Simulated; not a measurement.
# HGa2Ca, PBE: a self-consistent calculation at fixed positions

Program: an electronic-structure code (development build), plane waves with its own PAW datasets. The cell is a known structure type with other elements put in, then strained and with its atoms displaced. It was generated, and needn't be a real material.

## Input

Lengths are in Å, energies in eV and positions fractional. Keys for the starting density, mixing and convergence are left out.

```yaml
crystal:
  lattice:
    - [2.153301, 3.638972, 0.023373]
    - [-2.136429, 3.629231, 0.028061]
    - [-0.00531, 0.033641, 4.731491]
  atoms:
    - { symbol: H, position: [0.683752, 0.647038, 0.906206] }
    - { symbol: Ga, position: [0.377638, 0.331543, 0.459671] }
    - { symbol: Ga, position: [0.593662, 0.704796, 0.61603] }
    - { symbol: Ca, position: [0.021798, 0.004553, 0.037498] }
kpoints:
  mp_grid: { grid: [5, 5, 4], shift: [0.0, 0.5, 0.5] }
magnetization:
  spin_polarized: false
scf:
  occupations: { method: fermi_dirac }
  lower_state_search: "off"
hamiltonian:
  pseudopotentials: { kind: paw }
  xc: pbe
basis:
  ecutwfc: 420
```

## Result

- Free energy: -9399.0912 eV per cell, -2349.7728 eV per atom (its zero depends on the PAW datasets)
- Energy extrapolated to zero smearing: -9399.0602 eV per cell
- Valence electrons: 37
- k-points at the start of the run: 50
- Spin: not polarised

Electrons near each atom are the smooth valence density's integral over a sphere (radii in Å: H 0.66, Ga 1.40, Ca 1.40). The spheres may overlap, only waves up to 11 Å⁻¹ are summed, and the values aren't ionic charges.

| Atom | Electrons |
|---|---|
| H 1 | 0.76 |
| Ga 2 | 12.11 |
| Ga 3 | 12.49 |
| Ca 4 | 8.43 |

Long-wave Fourier components of the smooth valence density, as its integral over the cell times exp(-iG·r), in electrons:

| h k l | d, Å | Re | Im |
|---|---|---|---|
| 0 0 1 | 4.731 | -10.9 | 3.27 |
| 1 0 0 | 3.702 | -9.54 | -1.63 |
| 0 1 0 | 3.687 | -1.75 | 1.29 |
| 1 1 0 | 3.634 | 0.42 | -1.59 |
| 1 0 1 | 2.923 | 11.4 | -2.68 |
| 0 1 1 | 2.921 | 3.01 | -0.62 |
| 1 0 -1 | 2.908 | 22.1 | 6.88 |
| 1 1 1 | 2.902 | 17.0 | -5.94 |
| 0 1 -1 | 2.895 | 18.9 | 3.43 |
| 1 1 -1 | 2.862 | 1.07 | -0.73 |
| 0 0 2 | 2.366 | 11.9 | -5.45 |
| 1 -1 0 | 2.145 | 17.0 | 2.05 |
| 2 1 0 | 2.114 | 16.0 | -0.43 |
| 1 2 0 | 2.105 | 18.3 | -2.62 |

This state isn't known to be the ground state.
